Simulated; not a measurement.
# HoAu, revPBE: a self-consistent calculation at fixed positions

Program: an electronic-structure code (development build), plane waves with its own PAW datasets. The cell is a known structure type with other elements put in, at an estimated volume. It was generated, and needn't be a real material.

## Input

Lengths are in Å, energies in eV and positions fractional. Keys for the starting density, mixing and convergence are left out.

```yaml
crystal:
  lattice:
    - [3.505427, 0.0, 0.0]
    - [0.0, 3.505427, 0.0]
    - [0.0, 0.0, 3.505427]
  atoms:
    - { symbol: Ho, position: [0.5, 0.5, 0.5] }
    - { symbol: Au, position: [0.0, 0.0, 0.0] }
kpoints:
  mp_grid: { grid: [5, 5, 5], shift: [0.5, 0.5, 0.5] }
magnetization:
  spin_polarized: false
scf:
  occupations: { method: cold, width: 0.0175 }
  lower_state_search: "off"
hamiltonian:
  pseudopotentials: { kind: paw }
  xc: revpbe
basis:
  ecutwfc: 420
```

## Result

- Free energy: -24485.7007 eV per cell, -12242.8503 eV per atom (its zero depends on the PAW datasets)
- Energy extrapolated to zero smearing: -24485.7012 eV per cell
- Valence electrons: 40
- k-points at the start of the run: 10
- Spin: not polarised

Electrons near each atom are the smooth valence density's integral over a sphere (radii in Å: Ho 1.40, Au 1.40). The spheres may overlap, only waves up to 11 Å⁻¹ are summed, and the values aren't ionic charges.

| Atom | Electrons |
|---|---|
| Ho 1 | 19.04 |
| Au 2 | 17.93 |

Long-wave Fourier components of the smooth valence density, as its integral over the cell times exp(-iG·r), in electrons:

| h k l | d, Å | Re | Im |
|---|---|---|---|
| 0 0 1 | 3.505 | -1.71 | 0.00 |
| 0 1 0 | 3.505 | -1.71 | 0.00 |
| 1 0 0 | 3.505 | -1.71 | 0.00 |
| 0 1 1 | 2.479 | 21.3 | 0.00 |
| 0 1 -1 | 2.479 | 21.3 | 0.00 |
| 1 0 1 | 2.479 | 21.3 | 0.00 |
| 1 0 -1 | 2.479 | 21.3 | 0.00 |
| 1 1 0 | 2.479 | 21.3 | 0.00 |
| 1 -1 0 | 2.479 | 21.3 | 0.00 |
| 1 1 1 | 2.024 | -2.53 | 0.00 |
| 1 1 -1 | 2.024 | -2.53 | 0.00 |
| 1 -1 1 | 2.024 | -2.53 | 0.00 |
| 1 -1 -1 | 2.024 | -2.53 | 0.00 |
| 0 0 2 | 1.753 | 13.3 | 0.00 |

A later search on this cell and these settings reached a state 9.7 meV per atom lower, so the state above isn't the ground state.
